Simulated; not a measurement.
# O7Sr2Nb2La, PBE: a self-consistent calculation at fixed positions

Program: an electronic-structure code (development build), plane waves with its own PAW datasets. The cell is a known structure type with other elements put in, at an estimated volume. It was generated, and needn't be a real material.

## Input

Lengths are in Å, energies in eV and positions fractional. Keys for the starting density, mixing and convergence are left out.

```yaml
crystal:
  lattice:
    - [0.0, 4.225132, 0.0]
    - [4.225132, 0.0, 0.0]
    - [2.112566, 2.112566, -10.274336]
  atoms:
    - { symbol: O, position: [0.288, 0.288, 0.424] }
    - { symbol: O, position: [0.712, 0.712, 0.576] }
    - { symbol: O, position: [0.5, 0.5, 0.0] }
    - { symbol: Sr, position: [0.75, 0.25, 0.5] }
    - { symbol: Sr, position: [0.25, 0.75, 0.5] }
    - { symbol: O, position: [0.598, 0.098, 0.804] }
    - { symbol: O, position: [0.098, 0.598, 0.804] }
    - { symbol: O, position: [0.402, 0.902, 0.196] }
    - { symbol: O, position: [0.902, 0.402, 0.196] }
    - { symbol: Nb, position: [0.3872, 0.3872, 0.2256] }
    - { symbol: Nb, position: [0.6128, 0.6128, 0.7744] }
    - { symbol: La, position: [0.0, 0.0, 0.0] }
kpoints:
  mp_grid: { grid: [4, 4, 2], shift: [0.0, 0.0, 0.0] }
magnetization:
  spin_polarized: false
scf:
  occupations: { method: fermi_dirac }
  lower_state_search: "off"
hamiltonian:
  pseudopotentials: { kind: paw }
  xc: pbe
basis:
  ecutwfc: 420
```

## Result

- Free energy: -26424.8053 eV per cell, -2202.0671 eV per atom (its zero depends on the PAW datasets)
- Energy extrapolated to zero smearing: -26424.6111 eV per cell
- Valence electrons: 99
- k-points at the start of the run: 14
- Spin: not polarised

Electrons near each atom are the smooth valence density's integral over a sphere (radii in Å: O 0.95, Sr 1.40, Nb 1.40, La 1.40). The spheres may overlap, only waves up to 11 Å⁻¹ are summed, and the values aren't ionic charges.

| Atom | Electrons |
|---|---|
| O 1 | 5.86 |
| O 2 | 5.86 |
| O 3 | 5.56 |
| Sr 4 | 8.54 |
| Sr 5 | 8.54 |
| O 6 | 5.62 |
| O 7 | 5.62 |
| O 8 | 5.62 |
| O 9 | 5.62 |
| Nb 10 | 11.41 |
| Nb 11 | 11.41 |
| La 12 | 7.97 |

Long-wave Fourier components of the smooth valence density, as its integral over the cell times exp(-iG·r), in electrons:

| h k l | d, Å | Re | Im |
|---|---|---|---|
| 0 0 1 | 10.274 | -1.43 | 0.00 |
| 0 0 2 | 5.137 | -2.33 | 0.00 |
| 0 1 0 | 4.139 | -15.1 | 0.00 |
| 0 1 1 | 4.139 | -15.1 | 0.00 |
| 1 0 0 | 4.139 | -15.1 | 0.00 |
| 1 0 1 | 4.139 | -15.1 | 0.00 |
| 0 1 2 | 3.596 | 15.2 | 0.00 |
| 0 1 -1 | 3.596 | 15.2 | 0.00 |
| 1 0 2 | 3.596 | 15.2 | 0.00 |
| 1 0 -1 | 3.596 | 15.2 | 0.00 |
| 0 0 3 | 3.425 | -26.0 | 0.00 |
| 1 1 1 | 2.988 | 3.51 | 0.00 |
| 1 -1 0 | 2.988 | 3.51 | 0.00 |
| 0 1 3 | 2.946 | 2.90 | 0.00 |

This state isn't known to be the ground state.
